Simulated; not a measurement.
# BaVN3, HSE06: a self-consistent calculation at fixed positions

Program: an electronic-structure code (development build), plane waves with its own PAW datasets. The cell is a known structure type with other elements put in, at an estimated volume. It was generated, and needn't be a real material.

## Input

Lengths are in Å, energies in eV and positions fractional. Keys for the starting density, mixing and convergence are left out.

```yaml
crystal:
  lattice:
    - [-4.0532513, 0.0, 0.0]
    - [0.0, -2.88629233, 2.89519368]
    - [0.0, 2.88629233, 2.89519368]
  atoms:
    - { symbol: Ba, position: [0.0, 0.0, 0.0], spin: 0.0 }
    - { symbol: V, position: [0.5, 0.5079, 0.5079], spin: 2.0 }
    - { symbol: "N", position: [0.0, 0.4921, 0.4921], spin: 0.0 }
    - { symbol: "N", position: [0.5, 0.99371, 0.50251], spin: 0.0 }
    - { symbol: "N", position: [0.5, 0.50251, 0.99371], spin: 0.0 }
kpoints:
  mp_grid: { grid: [5, 5, 5], shift: [0, 0, 0] }
magnetization:
  spin_polarized: true
scf:
  occupations: { method: fermi_dirac }
hamiltonian:
  pseudopotentials: { kind: paw }
  xc: hse06
basis:
  ecutwfc: 420
```

## Result

- Free energy: -10017.8242 eV per cell, -2003.5648 eV per atom (its zero depends on the PAW datasets)
- Energy extrapolated to zero smearing: -10017.7960 eV per cell
- Valence electrons: 38
- k-points at the start of the run: 27
- Spin: collinear
- Total spin moment of the cell: about -2.0 μB

Electrons near each atom are the smooth valence density's integral over a sphere (radii in Å: Ba 1.40, V 1.40, N 1.02). The spheres may overlap, only waves up to 11 Å⁻¹ are summed, and the values aren't ionic charges. The spin moments are the program's own, from other spheres that don't overlap.

| Atom | Electrons | Spin moment, μB |
|---|---|---|
| Ba 1 | 7.44 | -0.04 |
| V 2 | 12.89 | 0.94 |
| N 3 | 4.68 | -0.90 |
| N 4 | 4.68 | -0.88 |
| N 5 | 4.68 | -0.88 |

Long-wave Fourier components of the smooth valence density, as its integral over the cell times exp(-iG·r), in electrons:

| h k l | d, Å | Re | Im |
|---|---|---|---|
| 0 0 1 | 4.088 | -8.54 | 0.52 |
| 0 1 0 | 4.088 | -8.54 | 0.52 |
| 1 0 0 | 4.053 | -8.60 | 0.00 |
| 0 1 1 | 2.895 | 7.88 | -0.65 |
| 0 1 -1 | 2.886 | 7.92 | 0.00 |
| 1 0 1 | 2.878 | 7.83 | -0.75 |
| 1 0 -1 | 2.878 | 7.83 | 0.75 |
| 1 1 0 | 2.878 | 7.83 | -0.75 |
| 1 -1 0 | 2.878 | 7.83 | 0.75 |
| 1 1 1 | 2.356 | 3.10 | 1.07 |
| 1 -1 -1 | 2.356 | 3.10 | -1.07 |
| 1 1 -1 | 2.351 | 3.05 | 0.00 |
| 1 -1 1 | 2.351 | 3.05 | 0.00 |
| 0 0 2 | 2.044 | 13.0 | -0.25 |

This state isn't known to be the ground state. A hybrid can settle in a wrong state on a partly filled d or f shell, so these values are doubtful.
